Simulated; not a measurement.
# CeMo3, PBE: a self-consistent calculation at fixed positions

Program: an electronic-structure code (development build), plane waves with its own PAW datasets. The system is an isolated atom, molecule or cluster in a periodic box.

## Input

Lengths are in Å, energies in eV and positions fractional. Keys for the starting density, mixing and convergence are left out.

```yaml
crystal:
  lattice:
    - [14.371573, 0.0, 0.0]
    - [0.0, 14.371573, 0.0]
    - [0.0, 0.0, 14.371573]
  atoms:
    - { symbol: Ce, position: [0.5, 0.5, 0.5], spin: 1 }
    - { symbol: Mo, position: [0.464458532, 0.647243223, 0.637360441], spin: 2 }
    - { symbol: Mo, position: [0.352756777, 0.535541468, 0.637360441], spin: 2 }
    - { symbol: Mo, position: [0.606624403, 0.393375597, 0.637360441], spin: 2 }
kpoints:
  mp_grid: { grid: [1, 1, 1], shift: [0.0, 0.0, 0.0] }
magnetization:
  spin_polarized: true
scf:
  occupations: { method: gaussian, width: 0.0111 }
hamiltonian:
  pseudopotentials: { kind: paw }
  xc: pbe
basis:
  ecutwfc: 420
```

## Result

- Free energy: -21427.7364 eV per cell, -5356.9341 eV per atom (its zero depends on the PAW datasets)
- Energy extrapolated to zero smearing: -21427.7364 eV per cell
- Valence electrons: 54
- k-points at the start of the run: 1 (the crystal's symmetry wasn't imposed)
- Spin: collinear
- Total spin moment of the cell: about 4.0 μB

Electrons near each atom are the smooth valence density's integral over a sphere (radii in Å: Ce 1.40, Mo 1.40). The spheres may overlap, only waves up to 11 Å⁻¹ are summed, and the values aren't ionic charges. The spin moments are the program's own, from other spheres that don't overlap.

| Atom | Electrons | Spin moment, μB |
|---|---|---|
| Ce 1 | 9.46 | -0.83 |
| Mo 2 | 12.64 | 1.11 |
| Mo 3 | 12.64 | -1.03 |
| Mo 4 | 12.27 | 3.39 |

Long-wave Fourier components of the smooth valence density, as its integral over the cell times exp(-iG·r), in electrons:

| h k l | d, Å | Re | Im |
|---|---|---|---|
| 0 0 1 | 14.372 | -37.9 | 31.2 |
| 0 1 0 | 14.372 | -43.4 | 5.47 |
| 1 0 0 | 14.372 | -43.4 | -5.47 |
| 0 1 1 | 10.162 | 27.0 | -27.3 |
| 0 1 -1 | 10.162 | 35.1 | 20.4 |
| 1 0 1 | 10.162 | 35.1 | -20.5 |
| 1 0 -1 | 10.162 | 27.1 | 27.3 |
| 1 1 0 | 10.162 | 44.3 | -0.01 |
| 1 -1 0 | 10.162 | 24.6 | 11.2 |
| 1 1 1 | 8.297 | -31.5 | 24.9 |
| 1 1 -1 | 8.297 | -31.5 | -24.9 |
| 1 -1 1 | 8.297 | -27.3 | 3.33 |
| 1 -1 -1 | 8.297 | -10.8 | -17.5 |
| 0 0 2 | 7.186 | 4.28 | -37.3 |

This state isn't known to be the ground state.
